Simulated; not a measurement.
# H8Ru2Mg4, r2SCAN: a self-consistent calculation at fixed positions

Program: an electronic-structure code (development build), plane waves with its own PAW datasets. The cell is a slab in vacuum. It was generated, and needn't be a real material.

## Input

Lengths are in Å, energies in eV and positions fractional. Keys for the starting density, mixing and convergence are left out.

```yaml
crystal:
  lattice:
    - [4.780137, 0.0, 0.0]
    - [-0.171208, 5.419522, 0.0]
    - [0.0, 0.0, 20.67426327]
  atoms:
    - { symbol: H, position: [0.490294, 0.537529, 0.57050196] }
    - { symbol: H, position: [0.003589, 0.209749, 0.42487491] }
    - { symbol: H, position: [0.526246, 0.232393, 0.42816286] }
    - { symbol: H, position: [0.027399, 0.563036, 0.5651698] }
    - { symbol: Ru, position: [0.260489, 0.726642, 0.5268738] }
    - { symbol: Ru, position: [0.763093, 0.039823, 0.46012218] }
    - { symbol: H, position: [0.26587, 0.574949, 0.46187715] }
    - { symbol: H, position: [0.742262, 0.19169, 0.52502189] }
    - { symbol: H, position: [0.750591, 0.865801, 0.41266435] }
    - { symbol: H, position: [0.264464, 0.941839, 0.57326849] }
    - { symbol: Mg, position: [0.232846, 0.890343, 0.4111392] }
    - { symbol: Mg, position: [0.772816, 0.869043, 0.5888608] }
    - { symbol: Mg, position: [0.74423, 0.544275, 0.47944802] }
    - { symbol: Mg, position: [0.226497, 0.214831, 0.51021365] }
kpoints:
  mp_grid: { grid: [4, 4, 1], shift: [0.5, 0.0, 0.0] }
magnetization:
  spin_polarized: false
scf:
  occupations: { method: fermi_dirac }
  lower_state_search: "off"
hamiltonian:
  pseudopotentials: { kind: paw }
  xc: r2scan
efield:
  axis: 3
  dipole_correction: true
  amplitude: -0.139
basis:
  ecutwfc: 500
```

## Result

- Free energy: -19615.5705 eV per cell, -1401.1122 eV per atom (its zero depends on the PAW datasets)
- Energy extrapolated to zero smearing: -19615.5699 eV per cell
- Valence electrons: 80
- k-points at the start of the run: 8
- Spin: not polarised

Electrons near each atom are the smooth valence density's integral over a sphere (radii in Å: H 0.66, Ru 1.40, Mg 1.40). The spheres may overlap, only waves up to 11 Å⁻¹ are summed, and the values aren't ionic charges.

| Atom | Electrons |
|---|---|
| H 1 | 0.65 |
| H 2 | 0.73 |
| H 3 | 0.69 |
| H 4 | 0.73 |
| Ru 5 | 15.85 |
| Ru 6 | 16.03 |
| H 7 | 0.77 |
| H 8 | 0.76 |
| H 9 | 0.94 |
| H 10 | 0.79 |
| Mg 11 | 9.06 |
| Mg 12 | 8.84 |
| Mg 13 | 9.09 |
| Mg 14 | 9.18 |

Long-wave Fourier components of the smooth valence density, as the integral over the cell of the density times exp(-iG·r), in electrons:

| h k l | d, Å | Re | Im |
|---|---|---|---|
| 0 0 1 | 20.674 | -74.7 | -2.11 |
| 0 0 2 | 10.337 | 60.6 | 3.83 |
| 0 0 3 | 6.891 | -41.7 | -4.83 |
| 0 1 0 | 5.420 | 16.9 | 15.2 |
| 0 1 1 | 5.242 | -18.0 | -16.8 |
| 0 1 -1 | 5.242 | -11.2 | -9.71 |
| 0 0 4 | 5.169 | 23.0 | 5.02 |
| 0 1 2 | 4.800 | 14.5 | 14.3 |
| 0 1 -2 | 4.800 | 2.15 | 1.79 |
| 1 0 0 | 4.778 | 3.02 | -0.03 |
| 1 0 1 | 4.655 | -3.41 | 0.08 |
| 1 0 -1 | 4.655 | -1.98 | 0.56 |
| 1 0 2 | 4.337 | 1.59 | -0.67 |
| 1 0 -2 | 4.337 | 2.08 | -1.54 |

This state isn't known to be the ground state.
